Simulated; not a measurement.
# Si2Mn2Tb, PBEsol: a self-consistent calculation at fixed positions

Program: an electronic-structure code (development build), plane waves with its own PAW datasets. The cell is a known structure type with other elements put in, then strained and with its atoms displaced. It was generated, and needn't be a real material.

## Input

Lengths are in Å, energies in eV and positions fractional. Keys for the starting density, mixing and convergence are left out.

```yaml
crystal:
  lattice:
    - [0.003106, 4.033036, 0.002316]
    - [4.041981, 0.003106, 0.002435]
    - [2.019284, 2.014971, -5.393878]
  atoms:
    - { symbol: Si, position: [0.399531, 0.426168, 0.262429] }
    - { symbol: Si, position: [0.667861, 0.648516, 0.744222] }
    - { symbol: Mn, position: [0.712052, 0.247684, 0.508588] }
    - { symbol: Mn, position: [0.310952, 0.77323, 0.490238] }
    - { symbol: Tb, position: [0.941861, 0.981542, 0.044357] }
kpoints:
  mp_grid: { grid: [5, 5, 4], shift: [0.5, 0.0, 0.0] }
magnetization:
  spin_polarized: false
scf:
  occupations: { method: fermi_dirac }
  lower_state_search: "off"
hamiltonian:
  pseudopotentials: { kind: paw }
  xc: pbesol
basis:
  ecutwfc: 420
```

## Result

- Free energy: -18814.0849 eV per cell, -3762.8170 eV per atom (its zero depends on the PAW datasets)
- Energy extrapolated to zero smearing: -18813.5892 eV per cell
- Valence electrons: 57
- k-points at the start of the run: 51
- Spin: not polarised

Electrons near each atom are the smooth valence density's integral over a sphere (radii in Å: Si 1.40, Mn 1.40, Tb 1.40). The spheres may overlap, only waves up to 11 Å⁻¹ are summed, and the values aren't ionic charges.

| Atom | Electrons |
|---|---|
| Si 1 | 3.73 |
| Si 2 | 3.49 |
| Mn 3 | 14.76 |
| Mn 4 | 14.78 |
| Tb 5 | 16.85 |

Long-wave Fourier components of the smooth valence density, as its integral over the cell times exp(-iG·r), in electrons:

| h k l | d, Å | Re | Im |
|---|---|---|---|
| 0 0 1 | 5.396 | -11.6 | -4.48 |
| 0 1 0 | 3.787 | 12.7 | 2.11 |
| 0 1 1 | 3.784 | 10.8 | -1.60 |
| 1 0 0 | 3.779 | 3.07 | 5.93 |
| 1 0 1 | 3.776 | 17.0 | 1.42 |
| 1 1 1 | 2.857 | -6.33 | 3.92 |
| 1 -1 0 | 2.853 | -6.97 | 2.96 |
| 0 0 2 | 2.698 | 26.6 | -5.41 |
| 0 1 -1 | 2.689 | 8.14 | 4.02 |
| 1 0 -1 | 2.686 | 16.6 | 5.58 |
| 0 1 2 | 2.686 | 10.1 | -4.86 |
| 1 0 2 | 2.683 | 7.72 | -2.08 |
| 1 1 0 | 2.527 | 25.7 | 2.28 |
| 1 1 2 | 2.523 | 27.3 | -2.90 |

This state isn't known to be the ground state.
